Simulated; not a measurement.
# F6PtMn, r2SCAN +U: a self-consistent calculation at fixed positions

Program: an electronic-structure code (development build), plane waves with its own PAW datasets. The cell is strained, with displaced atoms. It was generated, and needn't be a real material.

## Input

Lengths are in Å, energies in eV and positions fractional. Keys for the starting density, mixing and convergence are left out.

```yaml
crystal:
  lattice:
    - [5.096777, -0.043424, 0.023673]
    - [-2.585995, 4.426723, -0.011248]
    - [0.047131, -2.936037, 4.809785]
  atoms:
    - { symbol: F, position: [0.259935, 0.892887, 0.728325] }
    - { symbol: F, position: [0.873867, 0.101855, 0.767794] }
    - { symbol: F, position: [0.608493, 0.438463, 0.754082] }
    - { symbol: F, position: [0.761794, 0.089842, 0.23169] }
    - { symbol: F, position: [0.158641, 0.904485, 0.245897] }
    - { symbol: F, position: [0.305982, 0.4987, 0.268561] }
    - { symbol: Pt, position: [0.96965, 0.964929, 0.956237] }
    - { symbol: Mn, position: [0.489177, 0.988017, 0.50957] }
kpoints:
  mp_grid: { grid: [4, 5, 4], shift: [0.5, 0.5, 0.5] }
magnetization:
  spin_polarized: true
scf:
  occupations: { method: gaussian, width: 0.1915 }
hamiltonian:
  pseudopotentials: { kind: paw }
  xc: r2scan
  hubbard:
    projectors: all-electron-ortho-atomic
    sites: [{ species: Mn, l: d, u_eff: 3.46 }]
basis:
  ecutwfc: 500
```

## Result

- Free energy: -21295.1149 eV per cell, -2661.8894 eV per atom (its zero depends on the PAW datasets)
- Energy extrapolated to zero smearing: -21295.1097 eV per cell
- Valence electrons: 75
- k-points at the start of the run: 40
- Spin: collinear
- Total spin moment of the cell: about 5.0 μB

Electrons near each atom are the smooth valence density's integral over a sphere (radii in Å: F 0.96, Pt 1.40, Mn 1.40). The spheres may overlap, only waves up to 11 Å⁻¹ are summed, and the values aren't ionic charges. The spin moments are the program's own, from other spheres that don't overlap.

| Atom | Electrons | Spin moment, μB |
|---|---|---|
| F 1 | 6.85 | 0.03 |
| F 2 | 6.96 | 0.02 |
| F 3 | 6.79 | 0.04 |
| F 4 | 6.76 | 0.02 |
| F 5 | 6.74 | 0.02 |
| F 6 | 6.75 | 0.01 |
| Pt 7 | 17.65 | 0.27 |
| Mn 8 | 15.32 | 3.53 |

Eigenvalues of the Hubbard occupation matrices (spin up; spin down):

- Mn 8 3d: 0.70 0.96 0.99 0.99 1.00; 0.04 0.04 0.05 0.09 0.13

Long-wave Fourier components of the smooth valence density, as its integral over the cell times exp(-iG·r), in electrons:

| h k l | d, Å | Re | Im |
|---|---|---|---|
| 0 0 1 | 4.810 | 1.43 | 4.41 |
| 1 -1 0 | 4.238 | 0.23 | 0.81 |
| 0 1 -1 | 4.212 | 0.38 | -3.40 |
| 1 0 0 | 4.200 | 2.05 | -1.11 |
| 1 -1 1 | 3.797 | 32.3 | 3.80 |
| 0 1 0 | 3.760 | 31.5 | 1.65 |
| 1 0 -1 | 3.730 | 31.1 | 5.55 |
| 1 0 1 | 2.796 | 13.3 | 4.67 |
| 0 1 -2 | 2.790 | 11.0 | 3.23 |
| 1 -1 -1 | 2.790 | 11.8 | -2.18 |
| 1 -2 1 | 2.563 | 3.66 | 1.49 |
| 2 -1 0 | 2.548 | 7.54 | 6.57 |
| 1 1 -1 | 2.526 | 7.13 | 0.30 |
| 1 -1 2 | 2.429 | -2.73 | 6.79 |

This state isn't known to be the ground state.
